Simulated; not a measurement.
# As2Si2V2Mo2Al2B2, r2SCAN +U: a self-consistent calculation at fixed positions

Program: an electronic-structure code (development build), plane waves with its own PAW datasets. The cell is a stack of two films. It was generated, and needn't be a real material.

## Input

Lengths are in Å, energies in eV and positions fractional. Keys for the starting density, mixing and convergence are left out.

```yaml
crystal:
  lattice:
    - [3.345296, 0.009815, 0.014952]
    - [0.830217, 7.809538, 0.086297]
    - [0.032591, 0.077351, 7.438815]
  atoms:
    - { symbol: As, position: [0.888145, 0.079498, 0.113605] }
    - { symbol: As, position: [0.390009, 0.807549, 0.250545] }
    - { symbol: Si, position: [0.394445, 0.399064, 0.304515] }
    - { symbol: Si, position: [0.895385, 0.481608, 0.056378] }
    - { symbol: V, position: [0.896833, 0.622736, 0.440002] }
    - { symbol: V, position: [0.384781, 0.103209, 0.426661] }
    - { symbol: Mo, position: [0.205613, 0.128593, 0.84088] }
    - { symbol: Mo, position: [0.38157, 0.777409, 0.659937] }
    - { symbol: Al, position: [0.984328, 0.562819, 0.839036] }
    - { symbol: Al, position: [0.578934, 0.352164, 0.651368] }
    - { symbol: B, position: [0.750169, 0.021782, 0.654241] }
    - { symbol: B, position: [0.823275, 0.884375, 0.839791] }
kpoints:
  mp_grid: { grid: [5, 3, 3], shift: [0.0, 0.0, 0.0] }
magnetization:
  spin_polarized: false
scf:
  occupations: { method: fermi_dirac }
  lower_state_search: "off"
hamiltonian:
  pseudopotentials: { kind: paw }
  xc: r2scan
  hubbard:
    projectors: all-electron-ortho-atomic
    sites: [{ species: V, l: d, u_eff: 5.82 }]
basis:
  ecutwfc: 500
```

## Result

- Free energy: -28151.7074 eV per cell, -2345.9756 eV per atom (its zero depends on the PAW datasets)
- Energy extrapolated to zero smearing: -28151.6073 eV per cell
- Valence electrons: 104
- k-points at the start of the run: 23
- Spin: not polarised

Electrons near each atom are the smooth valence density's integral over a sphere (radii in Å: As 1.40, Si 1.40, V 1.40, Mo 1.40, Al 1.40, B 1.15). The spheres may overlap, only waves up to 11 Å⁻¹ are summed, and the values aren't ionic charges.

| Atom | Electrons |
|---|---|
| As 1 | 14.16 |
| As 2 | 14.04 |
| Si 3 | 3.40 |
| Si 4 | 3.58 |
| V 5 | 12.21 |
| V 6 | 12.04 |
| Mo 7 | 12.74 |
| Mo 8 | 12.73 |
| Al 9 | 2.87 |
| Al 10 | 2.10 |
| B 11 | 3.01 |
| B 12 | 2.82 |

Eigenvalues of the Hubbard occupation matrices (for one spin):

- V 5 3d: 0.08 0.10 0.15 0.75 0.81
- V 6 3d: 0.05 0.08 0.13 0.76 0.79

Long-wave Fourier components of the smooth valence density, as its integral over the cell times exp(-iG·r), in electrons:

| h k l | d, Å | Re | Im |
|---|---|---|---|
| 0 1 0 | 7.806 | 24.1 | 8.98 |
| 0 0 1 | 7.437 | -9.43 | -7.37 |
| 0 1 1 | 5.442 | 12.2 | -14.7 |
| 0 1 -1 | 5.329 | 5.48 | -13.2 |
| 0 2 0 | 3.903 | -4.22 | -23.8 |
| 0 0 2 | 3.719 | -7.06 | 2.79 |
| 0 2 1 | 3.486 | 6.51 | -0.10 |
| 0 2 -1 | 3.426 | 7.82 | 6.43 |
| 0 1 2 | 3.385 | -0.29 | -14.9 |
| 0 1 -2 | 3.330 | -13.3 | -5.65 |
| 1 0 0 | 3.325 | -2.81 | -11.0 |
| 1 1 0 | 3.187 | -4.29 | -17.6 |
| 1 0 1 | 3.043 | 16.8 | 5.85 |
| 1 0 -1 | 3.028 | 6.56 | 3.34 |

This state isn't known to be the ground state.
